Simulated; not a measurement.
# S8Pd2P2Na2, PBE: a self-consistent calculation at fixed positions

Program: an electronic-structure code (development build), plane waves with its own PAW datasets. The cell matches entry 1532618 of the Crystallography Open Database, at 0.971 times its volume per atom.

## Input

Lengths are in Å, energies in eV and positions fractional. Keys for the starting density, mixing and convergence are left out.

```yaml
crystal:
  lattice:
    - [0.0, 7.235958, 0.0]
    - [7.235958, 0.0, 0.0]
    - [3.617979, 3.617979, -6.055612]
  atoms:
    - { symbol: S, position: [0.29176, 0.491, 0.71724] }
    - { symbol: S, position: [0.491, 0.991, 0.71724] }
    - { symbol: S, position: [0.991, 0.79176, 0.71724] }
    - { symbol: S, position: [0.79176, 0.29176, 0.71724] }
    - { symbol: S, position: [0.20824, 0.70824, 0.28276] }
    - { symbol: S, position: [0.009, 0.20824, 0.28276] }
    - { symbol: S, position: [0.509, 0.009, 0.28276] }
    - { symbol: S, position: [0.70824, 0.509, 0.28276] }
    - { symbol: Pd, position: [0.0, 0.5, 0.0] }
    - { symbol: Pd, position: [0.5, 0.0, 0.0] }
    - { symbol: P, position: [0.25, 0.75, 0.5] }
    - { symbol: P, position: [0.75, 0.25, 0.5] }
    - { symbol: Na, position: [0.25, 0.25, 0.5] }
    - { symbol: Na, position: [0.75, 0.75, 0.5] }
kpoints:
  mp_grid: { grid: [3, 3, 3], shift: [0.0, 0.0, 0.0] }
magnetization:
  spin_polarized: false
scf:
  occupations: { method: fermi_dirac }
  lower_state_search: "off"
hamiltonian:
  pseudopotentials: { kind: paw }
  xc: pbe
basis:
  ecutwfc: 420
```

## Result

- Free energy: -25654.1628 eV per cell, -1832.4402 eV per atom (its zero depends on the PAW datasets)
- Energy extrapolated to zero smearing: -25654.1624 eV per cell
- Valence electrons: 112
- k-points at the start of the run: 6
- Spin: not polarised

Electrons near each atom are the smooth valence density's integral over a sphere (radii in Å: S 1.32, Pd 1.40, P 1.39, Na 1.40). The spheres may overlap, only waves up to 11 Å⁻¹ are summed, and the values aren't ionic charges.

| Atom | Electrons |
|---|---|
| S 1 | 5.56 |
| S 2 | 5.56 |
| S 3 | 5.56 |
| S 4 | 5.56 |
| S 5 | 5.56 |
| S 6 | 5.56 |
| S 7 | 5.56 |
| S 8 | 5.56 |
| Pd 9 | 17.61 |
| Pd 10 | 17.61 |
| P 11 | 5.78 |
| P 12 | 5.78 |
| Na 13 | 8.19 |
| Na 14 | 8.19 |

Long-wave Fourier components of the smooth valence density, as the integral over the cell of the density times exp(-iG·r), in electrons:

| h k l | d, Å | Re | Im |
|---|---|---|---|
| 0 0 1 | 6.056 | 0.25 | 0.00 |
| 1 1 1 | 5.117 | -34.1 | 0.00 |
| 1 -1 0 | 5.117 | -34.1 | 0.00 |
| 1 1 0 | 3.908 | -34.8 | 0.00 |
| 1 1 2 | 3.908 | -34.8 | 0.00 |
| 1 -1 1 | 3.908 | -34.8 | 0.00 |
| 1 -1 -1 | 3.908 | -34.8 | 0.00 |
| 0 2 1 | 3.618 | 36.8 | 0.00 |
| 2 0 1 | 3.618 | 36.8 | 0.00 |
| 1 2 1 | 3.126 | 10.7 | 0.00 |
| 1 2 2 | 3.126 | 10.7 | 0.00 |
| 1 -2 0 | 3.126 | -10.7 | 0.00 |
| 1 -2 -1 | 3.126 | -10.7 | 0.00 |
| 2 1 1 | 3.126 | -10.7 | 0.00 |

This state isn't known to be the ground state.
